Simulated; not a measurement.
# B8Os6Sc2, PBE: a self-consistent calculation at fixed positions

Program: an electronic-structure code (development build), plane waves with its own PAW datasets. The cell matches entry 1511504 of the Crystallography Open Database, at 1.006 times its volume per atom.

## Input

Lengths are in Å, energies in eV and positions fractional. Keys for the starting density, mixing and convergence are left out.

```yaml
crystal:
  lattice:
    - [2.956515, 0.0, 0.0]
    - [1.478258, -5.910926, 0.0]
    - [0.0, 0.0, -9.839686]
  atoms:
    - { symbol: B, position: [0.646, 0.708, 0.75] }
    - { symbol: B, position: [0.354, 0.292, 0.25] }
    - { symbol: Os, position: [0.2014, 0.5972, 0.3918] }
    - { symbol: Os, position: [0.7986, 0.4028, 0.8918] }
    - { symbol: Os, position: [0.7986, 0.4028, 0.6082] }
    - { symbol: Os, position: [0.2014, 0.5972, 0.1082] }
    - { symbol: B, position: [0.368, 0.264, 0.75] }
    - { symbol: B, position: [0.632, 0.736, 0.25] }
    - { symbol: Sc, position: [0.5, 0.0, 0.0] }
    - { symbol: Sc, position: [0.5, 0.0, 0.5] }
    - { symbol: B, position: [0.153, 0.694, 0.892] }
    - { symbol: B, position: [0.847, 0.306, 0.392] }
    - { symbol: B, position: [0.847, 0.306, 0.108] }
    - { symbol: B, position: [0.153, 0.694, 0.608] }
    - { symbol: Os, position: [0.0106, 0.9788, 0.75] }
    - { symbol: Os, position: [0.9894, 0.0212, 0.25] }
kpoints:
  mp_grid: { grid: [6, 3, 2], shift: [0.5, 0.5, 0.5] }
magnetization:
  spin_polarized: false
scf:
  occupations: { method: fermi_dirac }
  lower_state_search: "off"
hamiltonian:
  pseudopotentials: { kind: paw }
  xc: pbe
basis:
  ecutwfc: 420
```

## Result

- Free energy: -73833.3612 eV per cell, -4614.5851 eV per atom (its zero depends on the PAW datasets)
- Energy extrapolated to zero smearing: -73833.3051 eV per cell
- Valence electrons: 142
- k-points at the start of the run: 9
- Spin: not polarised

Electrons near each atom are the smooth valence density's integral over a sphere (radii in Å: B 1.15, Os 1.40, Sc 1.40). The spheres may overlap, only waves up to 11 Å⁻¹ are summed, and the values aren't ionic charges.

| Atom | Electrons |
|---|---|
| B 1 | 3.21 |
| B 2 | 3.21 |
| Os 3 | 15.28 |
| Os 4 | 15.28 |
| Os 5 | 15.28 |
| Os 6 | 15.28 |
| B 7 | 3.32 |
| B 8 | 3.32 |
| Sc 9 | 9.81 |
| Sc 10 | 9.81 |
| B 11 | 3.15 |
| B 12 | 3.15 |
| B 13 | 3.15 |
| B 14 | 3.15 |
| Os 15 | 15.41 |
| Os 16 | 15.41 |

Long-wave Fourier components of the smooth valence density, as its integral over the cell times exp(-iG·r), in electrons:

| h k l | d, Å | Re | Im |
|---|---|---|---|
| 0 1 0 | 5.911 | -4.11 | 0.00 |
| 0 1 1 | 5.067 | 10.0 | 0.00 |
| 0 1 -1 | 5.067 | -10.0 | 0.00 |
| 0 0 2 | 4.920 | -4.50 | 0.00 |
| 0 1 2 | 3.781 | -13.6 | 0.00 |
| 0 1 -2 | 3.781 | -13.6 | 0.00 |
| 0 2 0 | 2.955 | 33.0 | 0.00 |
| 1 0 0 | 2.868 | 15.3 | 0.00 |
| 1 1 0 | 2.868 | 15.3 | 0.00 |
| 0 1 3 | 2.868 | 15.7 | 0.00 |
| 0 1 -3 | 2.868 | -15.7 | 0.00 |
| 0 2 1 | 2.830 | -21.9 | 0.00 |
| 0 2 -1 | 2.830 | 21.9 | 0.00 |
| 1 0 1 | 2.754 | -16.3 | 0.00 |

This state isn't known to be the ground state.
